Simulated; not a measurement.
# CrK2B2O6, a composed functional: a self-consistent calculation at fixed positions

Program: an electronic-structure code (development build), plane waves with its own PAW datasets. The cell is a known structure type with other elements put in, at an estimated volume. It was generated, and needn't be a real material.

## Input

Lengths are in Å, energies in eV and positions fractional. Keys for the starting density, mixing and convergence are left out.

```yaml
crystal:
  lattice:
    - [2.57787896, 4.46501434, 0.0]
    - [-2.57787896, 4.46501434, 0.0]
    - [0.0, -2.97667656, 5.69868771]
  atoms:
    - { symbol: Cr, position: [0.0, 0.0, 0.0] }
    - { symbol: K, position: [0.20963, 0.20963, 0.62889] }
    - { symbol: K, position: [0.79037, 0.79037, 0.37111] }
    - { symbol: B, position: [0.4033, 0.4034, 0.21] }
    - { symbol: B, position: [0.5967, 0.5966, 0.79] }
    - { symbol: O, position: [0.25359, 0.25359, 0.21267] }
    - { symbol: O, position: [0.70549, 0.25359, 0.21267] }
    - { symbol: O, position: [0.25359, 0.70549, 0.21267] }
    - { symbol: O, position: [0.29451, 0.74641, 0.78733] }
    - { symbol: O, position: [0.74641, 0.74641, 0.78733] }
    - { symbol: O, position: [0.74641, 0.29451, 0.78733] }
kpoints:
  mp_grid: { grid: [4, 4, 3], shift: [0.0, 0.0, 0.0] }
magnetization:
  spin_polarized: false
scf:
  occupations: { method: gaussian, width: 0.0526 }
  lower_state_search: "off"
hamiltonian:
  pseudopotentials: { kind: paw }
  xc: { exchange: b88, correlation: lyp }
basis:
  ecutwfc: 420
```

## Result

- Free energy: -10208.5674 eV per cell, -928.0516 eV per atom (its zero depends on the PAW datasets)
- Energy extrapolated to zero smearing: -10208.5594 eV per cell
- Valence electrons: 74
- k-points at the start of the run: 26
- Spin: not polarised

Electrons near each atom are the smooth valence density's integral over a sphere (radii in Å: Cr 1.40, K 1.40, B 1.15, O 0.95). The spheres may overlap, only waves up to 11 Å⁻¹ are summed, and the values aren't ionic charges.

| Atom | Electrons |
|---|---|
| Cr 1 | 13.56 |
| K 2 | 7.90 |
| K 3 | 7.90 |
| B 4 | 5.73 |
| B 5 | 5.73 |
| O 6 | 5.87 |
| O 7 | 5.87 |
| O 8 | 5.87 |
| O 9 | 5.87 |
| O 10 | 5.87 |
| O 11 | 5.87 |

Long-wave Fourier components of the smooth valence density, as its integral over the cell times exp(-iG·r), in electrons:

| h k l | d, Å | Re | Im |
|---|---|---|---|
| 0 0 1 | 5.699 | 10.9 | 0.00 |
| 0 1 0 | 4.320 | 7.98 | 0.00 |
| 1 1 -1 | 4.320 | 7.98 | 0.00 |
| 1 0 0 | 4.320 | 7.98 | 0.00 |
| 0 1 -1 | 3.958 | 10.5 | 0.00 |
| 1 1 0 | 3.958 | 10.5 | 0.00 |
| 1 0 -1 | 3.958 | 10.5 | 0.00 |
| 0 1 1 | 3.087 | 2.92 | 0.00 |
| 1 1 -2 | 3.087 | 2.92 | 0.00 |
| 1 0 1 | 3.087 | 2.92 | 0.00 |
| 0 0 2 | 2.849 | -17.1 | 0.00 |
| 0 1 -2 | 2.715 | 25.7 | 0.00 |
| 1 0 -2 | 2.715 | 25.7 | 0.00 |
| 1 1 1 | 2.715 | 25.7 | 0.00 |

This state isn't known to be the ground state.
